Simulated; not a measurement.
# Br6La2, a composed functional: a self-consistent calculation at fixed positions

Program: an electronic-structure code (development build), plane waves with its own PAW datasets. The cell is a known structure type with other elements put in, at an estimated volume. It was generated, and needn't be a real material.

## Input

Lengths are in Å, energies in eV and positions fractional. Keys for the starting density, mixing and convergence are left out.

```yaml
crystal:
  lattice:
    - [6.856869, 0.0, 0.0]
    - [-3.428435, 5.938231, 0.0]
    - [-3.428435, 1.97941, 6.573905]
  atoms:
    - { symbol: Br, position: [0.7321, 0.9209, 0.2391] }
    - { symbol: Br, position: [0.0791, 0.5721, 0.2391] }
    - { symbol: Br, position: [0.4279, 0.2679, 0.2391] }
    - { symbol: Br, position: [0.2679, 0.0791, 0.7609] }
    - { symbol: Br, position: [0.9209, 0.4279, 0.7609] }
    - { symbol: Br, position: [0.5721, 0.7321, 0.7609] }
    - { symbol: La, position: [0.3336, 0.6664, 0.0008] }
    - { symbol: La, position: [0.6664, 0.3336, 0.9992] }
kpoints:
  mp_grid: { grid: [3, 3, 3], shift: [0.0, 0.0, 0.5] }
magnetization:
  spin_polarized: false
scf:
  occupations: { method: fermi_dirac, width: 0.0509 }
  lower_state_search: "off"
hamiltonian:
  pseudopotentials: { kind: paw }
  xc: { exchange: { b88: 0.68, rpbe: 0.32 }, correlation: pbe }
basis:
  ecutwfc: 420
```

## Result

- Free energy: -29312.0174 eV per cell, -3664.0022 eV per atom (its zero depends on the PAW datasets)
- Energy extrapolated to zero smearing: -29312.0174 eV per cell
- Valence electrons: 64
- k-points at the start of the run: 6
- Spin: not polarised

Electrons near each atom are the smooth valence density's integral over a sphere (radii in Å: Br 1.40, La 1.40). The spheres may overlap, only waves up to 11 Å⁻¹ are summed, and the values aren't ionic charges.

| Atom | Electrons |
|---|---|
| Br 1 | 6.22 |
| Br 2 | 6.22 |
| Br 3 | 6.22 |
| Br 4 | 6.22 |
| Br 5 | 6.22 |
| Br 6 | 6.22 |
| La 7 | 8.43 |
| La 8 | 8.43 |

Long-wave Fourier components of the smooth valence density, as the integral over the cell of the density times exp(-iG·r), in electrons:

| h k l | d, Å | Re | Im |
|---|---|---|---|
| 0 0 1 | 6.574 | 19.5 | 0.00 |
| 0 1 0 | 5.686 | -9.35 | 0.00 |
| 1 0 0 | 5.686 | -9.35 | 0.00 |
| 1 -1 -1 | 5.686 | -9.35 | 0.00 |
| 0 1 1 | 5.087 | -8.19 | 0.00 |
| 1 -1 0 | 5.087 | -8.19 | 0.00 |
| 1 0 -1 | 5.087 | -8.19 | 0.00 |
| 1 0 1 | 3.793 | -5.10 | 0.00 |
| 0 1 -1 | 3.793 | -5.10 | 0.00 |
| 1 -1 -2 | 3.793 | -5.10 | 0.00 |
| 1 1 0 | 3.428 | -0.77 | 0.00 |
| 1 -2 -1 | 3.428 | -0.77 | 0.00 |
| 2 -1 -1 | 3.428 | -0.77 | 0.00 |
| 0 0 2 | 3.287 | -10.6 | 0.00 |

This state isn't known to be the ground state.
